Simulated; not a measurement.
# Hg2La2Cs2Ca6, r2SCAN: a self-consistent calculation at fixed positions

Program: an electronic-structure code (development build), plane waves with its own PAW datasets. The cell is a known structure type with other elements put in, at an estimated volume. It was generated, and needn't be a real material.

## Input

Lengths are in Å, energies in eV and positions fractional. Keys for the starting density, mixing and convergence are left out.

```yaml
crystal:
  lattice:
    - [4.397332, 0.0, 0.0]
    - [2.198666, -7.858824, 0.0]
    - [0.0, 0.0, -11.397765]
  atoms:
    - { symbol: Hg, position: [0.45581, 0.08838, 0.75] }
    - { symbol: Hg, position: [0.54419, 0.91162, 0.25] }
    - { symbol: La, position: [0.0, 0.0, 0.0] }
    - { symbol: La, position: [0.0, 0.0, 0.5] }
    - { symbol: Cs, position: [0.74254, 0.51492, 0.75] }
    - { symbol: Cs, position: [0.25746, 0.48508, 0.25] }
    - { symbol: Ca, position: [0.37349, 0.25302, 0.9474] }
    - { symbol: Ca, position: [0.62651, 0.74698, 0.4474] }
    - { symbol: Ca, position: [0.62651, 0.74698, 0.0526] }
    - { symbol: Ca, position: [0.37349, 0.25302, 0.5526] }
    - { symbol: Ca, position: [0.06187, 0.87626, 0.75] }
    - { symbol: Ca, position: [0.93813, 0.12374, 0.25] }
kpoints:
  mp_grid: { grid: [4, 3, 2], shift: [0.5, 0.5, 0.5] }
magnetization:
  spin_polarized: false
scf:
  occupations: { method: fermi_dirac }
  lower_state_search: "off"
hamiltonian:
  pseudopotentials: { kind: paw }
  xc: r2scan
basis:
  ecutwfc: 500
```

## Result

- Free energy: -62479.9299 eV per cell, -5206.6608 eV per atom (its zero depends on the PAW datasets)
- Energy extrapolated to zero smearing: -62479.7616 eV per cell
- Valence electrons: 140
- k-points at the start of the run: 6
- Spin: not polarised

Electrons near each atom are the smooth valence density's integral over a sphere (radii in Å: Hg 1.40, La 1.40, Cs 1.40, Ca 1.40). The spheres may overlap, only waves up to 11 Å⁻¹ are summed, and the values aren't ionic charges.

| Atom | Electrons |
|---|---|
| Hg 1 | 18.88 |
| Hg 2 | 18.88 |
| La 3 | 8.45 |
| La 4 | 8.45 |
| Cs 5 | 6.71 |
| Cs 6 | 6.71 |
| Ca 7 | 8.61 |
| Ca 8 | 8.61 |
| Ca 9 | 8.61 |
| Ca 10 | 8.61 |
| Ca 11 | 8.65 |
| Ca 12 | 8.65 |

Long-wave Fourier components of the smooth valence density, as its integral over the cell times exp(-iG·r), in electrons:

| h k l | d, Å | Re | Im |
|---|---|---|---|
| 0 1 0 | 7.859 | 47.7 | 0.00 |
| 0 1 1 | 6.470 | 16.8 | 0.00 |
| 0 1 -1 | 6.470 | -16.8 | 0.00 |
| 0 0 2 | 5.699 | -21.9 | 0.00 |
| 0 1 2 | 4.614 | -14.4 | 0.00 |
| 0 1 -2 | 4.614 | -14.4 | 0.00 |
| 1 0 0 | 4.235 | -24.6 | 0.00 |
| 1 1 0 | 4.235 | -24.6 | 0.00 |
| 1 0 1 | 3.970 | 10.5 | 0.00 |
| 1 0 -1 | 3.970 | -10.5 | 0.00 |
| 1 1 1 | 3.970 | -10.5 | 0.00 |
| 1 1 -1 | 3.970 | 10.5 | 0.00 |
| 0 2 0 | 3.929 | 6.84 | 0.00 |
| 0 2 1 | 3.715 | 14.4 | 0.00 |

This state isn't known to be the ground state.
